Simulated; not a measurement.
# B12F2, a composed functional: a self-consistent calculation at fixed positions

Program: an electronic-structure code (development build), plane waves with its own PAW datasets. The cell is a known structure type with other elements put in, at an estimated volume. It was generated, and needn't be a real material.

## Input

Lengths are in Å, energies in eV and positions fractional. Keys for the starting density, mixing and convergence are left out.

```yaml
crystal:
  lattice:
    - [2.717777, 1.569107, 4.143957]
    - [-2.717777, 1.569107, 4.143957]
    - [0.0, -3.138215, 4.143957]
  atoms:
    - { symbol: B, position: [0.8004, 0.3234, 0.8004] }
    - { symbol: B, position: [0.8004, 0.8004, 0.3234] }
    - { symbol: B, position: [0.3234, 0.8004, 0.8004] }
    - { symbol: B, position: [0.1996, 0.6766, 0.1996] }
    - { symbol: B, position: [0.6766, 0.1996, 0.1996] }
    - { symbol: B, position: [0.1996, 0.1996, 0.6766] }
    - { symbol: B, position: [0.9979, 0.6532, 0.9979] }
    - { symbol: B, position: [0.9979, 0.9979, 0.6532] }
    - { symbol: B, position: [0.6532, 0.9979, 0.9979] }
    - { symbol: B, position: [0.0021, 0.3468, 0.0021] }
    - { symbol: B, position: [0.3468, 0.0021, 0.0021] }
    - { symbol: B, position: [0.0021, 0.0021, 0.3468] }
    - { symbol: F, position: [0.3757, 0.3757, 0.3757] }
    - { symbol: F, position: [0.6243, 0.6243, 0.6243] }
kpoints:
  mp_grid: { grid: [4, 4, 4], shift: [0.0, 0.0, 0.0] }
magnetization:
  spin_polarized: false
scf:
  occupations: { method: fermi_dirac, width: 0.013 }
  lower_state_search: "off"
hamiltonian:
  pseudopotentials: { kind: paw }
  xc:
    exchange: { pbe: { weight: 1.0, kappa: 1.191, mu: 0.1362 } }
    correlation: pbesol
basis:
  ecutwfc: 420
```

## Result

- Free energy: -3441.5915 eV per cell, -245.8280 eV per atom (its zero depends on the PAW datasets)
- Energy extrapolated to zero smearing: -3441.5910 eV per cell
- Valence electrons: 50
- k-points at the start of the run: 13
- Spin: not polarised

Electrons near each atom are the smooth valence density's integral over a sphere (radii in Å: B 1.15, F 0.96). The spheres may overlap, only waves up to 11 Å⁻¹ are summed, and the values aren't ionic charges.

| Atom | Electrons |
|---|---|
| B 1 | 3.78 |
| B 2 | 3.78 |
| B 3 | 3.78 |
| B 4 | 3.78 |
| B 5 | 3.78 |
| B 6 | 3.78 |
| B 7 | 3.52 |
| B 8 | 3.52 |
| B 9 | 3.52 |
| B 10 | 3.52 |
| B 11 | 3.52 |
| B 12 | 3.52 |
| F 13 | 6.94 |
| F 14 | 6.94 |

Long-wave Fourier components of the smooth valence density, as its integral over the cell times exp(-iG·r), in electrons:

| h k l | d, Å | Re | Im |
|---|---|---|---|
| 0 0 1 | 4.402 | -1.60 | 0.00 |
| 0 1 0 | 4.402 | -1.60 | 0.00 |
| 1 0 0 | 4.402 | -1.60 | 0.00 |
| 1 1 1 | 4.144 | 11.4 | 0.00 |
| 1 1 0 | 3.753 | 1.72 | 0.00 |
| 0 1 1 | 3.753 | 1.72 | 0.00 |
| 1 0 1 | 3.753 | 1.72 | 0.00 |
| 0 1 -1 | 2.718 | 7.07 | 0.00 |
| 1 0 -1 | 2.718 | 7.07 | 0.00 |
| 1 -1 0 | 2.718 | 7.07 | 0.00 |
| 1 1 2 | 2.594 | -13.3 | 0.00 |
| 1 2 1 | 2.594 | -13.3 | 0.00 |
| 2 1 1 | 2.594 | -13.3 | 0.00 |
| 1 1 -1 | 2.313 | -11.1 | 0.00 |

This state isn't known to be the ground state.
